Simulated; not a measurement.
# SrF6Cr, PBE +U: a self-consistent calculation at fixed positions

Program: an electronic-structure code (development build), plane waves with its own PAW datasets. The cell is a known structure type with other elements put in, then strained and with its atoms displaced. It was generated, and needn't be a real material.

## Input

Lengths are in Å, energies in eV and positions fractional. Keys for the starting density, mixing and convergence are left out.

```yaml
crystal:
  lattice:
    - [3.714033, 2.162875, 2.456689]
    - [-3.631104, 2.164802, 2.327253]
    - [0.043134, -4.188337, 2.26807]
  atoms:
    - { symbol: Sr, position: [0.497893, 0.499981, 0.492696] }
    - { symbol: F, position: [0.257029, 0.895282, 0.255337] }
    - { symbol: F, position: [0.259564, 0.256194, 0.898634] }
    - { symbol: F, position: [0.894677, 0.262712, 0.259095] }
    - { symbol: F, position: [0.736287, 0.098879, 0.741283] }
    - { symbol: F, position: [0.115585, 0.736258, 0.735538] }
    - { symbol: F, position: [0.74224, 0.748239, 0.112679] }
    - { symbol: Cr, position: [0.998659, 0.991671, 0.99475] }
kpoints:
  mp_grid: { grid: [4, 4, 4], shift: [0.5, 0.0, 0.5] }
magnetization:
  spin_polarized: true
scf:
  occupations: { method: gaussian, width: 0.0687 }
hamiltonian:
  pseudopotentials: { kind: paw }
  xc: pbe
  hubbard:
    projectors: all-electron-ortho-atomic
    sites: [{ species: Cr, l: d, u_eff: 4.71 }]
basis:
  ecutwfc: 420
```

## Result

- Free energy: -11775.6915 eV per cell, -1471.9614 eV per atom (its zero depends on the PAW datasets)
- Energy extrapolated to zero smearing: -11775.6915 eV per cell
- Valence electrons: 66
- k-points at the start of the run: 32
- Spin: collinear
- Total spin moment of the cell: about 2.0 μB

Electrons near each atom are the smooth valence density's integral over a sphere (radii in Å: Sr 1.40, F 0.96, Cr 1.40). The spheres may overlap, only waves up to 11 Å⁻¹ are summed, and the values aren't ionic charges. The spin moments are the program's own, from other spheres that don't overlap.

| Atom | Electrons | Spin moment, μB |
|---|---|---|
| Sr 1 | 7.87 | 0.00 |
| F 2 | 6.73 | -0.01 |
| F 3 | 6.72 | 0.00 |
| F 4 | 6.72 | -0.02 |
| F 5 | 6.72 | -0.01 |
| F 6 | 6.73 | -0.01 |
| F 7 | 6.73 | 0.01 |
| Cr 8 | 15.19 | 1.64 |

Eigenvalues of the Hubbard occupation matrices (spin up; spin down):

- Cr 8 3d: 0.28 0.34 0.36 0.97 0.98; 0.13 0.14 0.18 0.28 0.29

Long-wave Fourier components of the smooth valence density, as its integral over the cell times exp(-iG·r), in electrons:

| h k l | d, Å | Re | Im |
|---|---|---|---|
| 1 0 0 | 4.840 | 12.8 | -0.33 |
| 0 1 0 | 4.695 | 13.4 | 0.75 |
| 0 0 1 | 4.627 | 13.0 | -0.33 |
| 1 -1 0 | 3.671 | 11.5 | 0.02 |
| 0 1 -1 | 3.669 | 12.4 | -0.46 |
| 1 0 -1 | 3.664 | 11.4 | -0.14 |
| 1 1 0 | 3.133 | 15.4 | 0.90 |
| 1 0 1 | 3.096 | 15.9 | -0.06 |
| 0 1 1 | 3.017 | 15.6 | 0.62 |
| 1 1 -1 | 2.938 | 13.6 | 0.14 |
| 1 -1 1 | 2.910 | 13.4 | -0.86 |
| 1 -1 -1 | 2.842 | 13.9 | 0.12 |
| 2 0 0 | 2.420 | -5.97 | -0.18 |
| 1 1 1 | 2.348 | -19.5 | 0.64 |

This state isn't known to be the ground state.
